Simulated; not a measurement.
# Yb4Ir6Sn4, r2SCAN: a self-consistent calculation at fixed positions

Program: an electronic-structure code (development build), plane waves with its own PAW datasets. The cell is a known structure type with other elements put in, at an estimated volume. It was generated, and needn't be a real material.

## Input

Lengths are in Å, energies in eV and positions fractional. Keys for the starting density, mixing and convergence are left out.

```yaml
crystal:
  lattice:
    - [4.666426, 0.0, 0.0]
    - [-2.333213, 4.041248, 0.0]
    - [-2.333213, 1.347083, 15.29836]
  atoms:
    - { symbol: Yb, position: [0.42303, 0.57697, 0.26909] }
    - { symbol: Yb, position: [0.57697, 0.42303, 0.73091] }
    - { symbol: Yb, position: [0.5, 0.5, 0.5] }
    - { symbol: Yb, position: [0.0, 0.0, 0.0] }
    - { symbol: Ir, position: [0.06424, 0.93576, 0.19272] }
    - { symbol: Ir, position: [0.93576, 0.06424, 0.80728] }
    - { symbol: Ir, position: [0.20272, 0.79728, 0.60816] }
    - { symbol: Ir, position: [0.79728, 0.20272, 0.39184] }
    - { symbol: Ir, position: [0.35619, 0.64381, 0.06857] }
    - { symbol: Ir, position: [0.64381, 0.35619, 0.93143] }
    - { symbol: Sn, position: [0.12563, 0.87437, 0.37689] }
    - { symbol: Sn, position: [0.87437, 0.12563, 0.62311] }
    - { symbol: Sn, position: [0.29116, 0.70884, 0.87348] }
    - { symbol: Sn, position: [0.70884, 0.29116, 0.12652] }
kpoints:
  mp_grid: { grid: [5, 5, 2], shift: [0.5, 0.5, 0.0] }
magnetization:
  spin_polarized: false
scf:
  occupations: { method: fermi_dirac, width: 0.0159 }
  lower_state_search: standard
hamiltonian:
  pseudopotentials: { kind: paw }
  xc: r2scan
basis:
  ecutwfc: 500
```

## Result

- Free energy: -151076.4956 eV per cell, -10791.1783 eV per atom (its zero depends on the PAW datasets)
- Energy extrapolated to zero smearing: -151076.4868 eV per cell
- Valence electrons: 254
- k-points at the start of the run: 18
- Spin: not polarised

Electrons near each atom are the smooth valence density's integral over a sphere (radii in Å: Yb 1.40, Ir 1.40, Sn 1.40). The spheres may overlap, only waves up to 11 Å⁻¹ are summed, and the values aren't ionic charges.

| Atom | Electrons |
|---|---|
| Yb 1 | 22.08 |
| Yb 2 | 22.08 |
| Yb 3 | 22.02 |
| Yb 4 | 22.27 |
| Ir 5 | 15.95 |
| Ir 6 | 15.95 |
| Ir 7 | 15.95 |
| Ir 8 | 15.95 |
| Ir 9 | 15.91 |
| Ir 10 | 15.91 |
| Sn 11 | 12.43 |
| Sn 12 | 12.43 |
| Sn 13 | 12.27 |
| Sn 14 | 12.27 |

Long-wave Fourier components of the smooth valence density, as its integral over the cell times exp(-iG·r), in electrons:

| h k l | d, Å | Re | Im |
|---|---|---|---|
| 0 0 1 | 15.298 | 10.0 | 0.00 |
| 0 0 2 | 7.649 | 4.79 | 0.00 |
| 0 0 3 | 5.099 | 9.13 | 0.00 |
| 0 1 0 | 4.026 | -9.50 | 0.00 |
| 1 0 0 | 4.026 | -9.50 | 0.00 |
| 1 -1 -1 | 4.026 | -9.49 | 0.00 |
| 0 1 1 | 3.980 | 32.4 | 0.00 |
| 1 0 -1 | 3.980 | 32.4 | 0.00 |
| 1 -1 0 | 3.980 | 32.4 | 0.00 |
| 0 0 4 | 3.825 | 8.64 | 0.00 |
| 0 1 -1 | 3.812 | 0.76 | 0.00 |
| 1 0 1 | 3.812 | 0.76 | 0.00 |
| 1 -1 -2 | 3.812 | 0.76 | 0.00 |
| 0 1 2 | 3.699 | 14.0 | 0.00 |

This state isn't known to be the ground state.
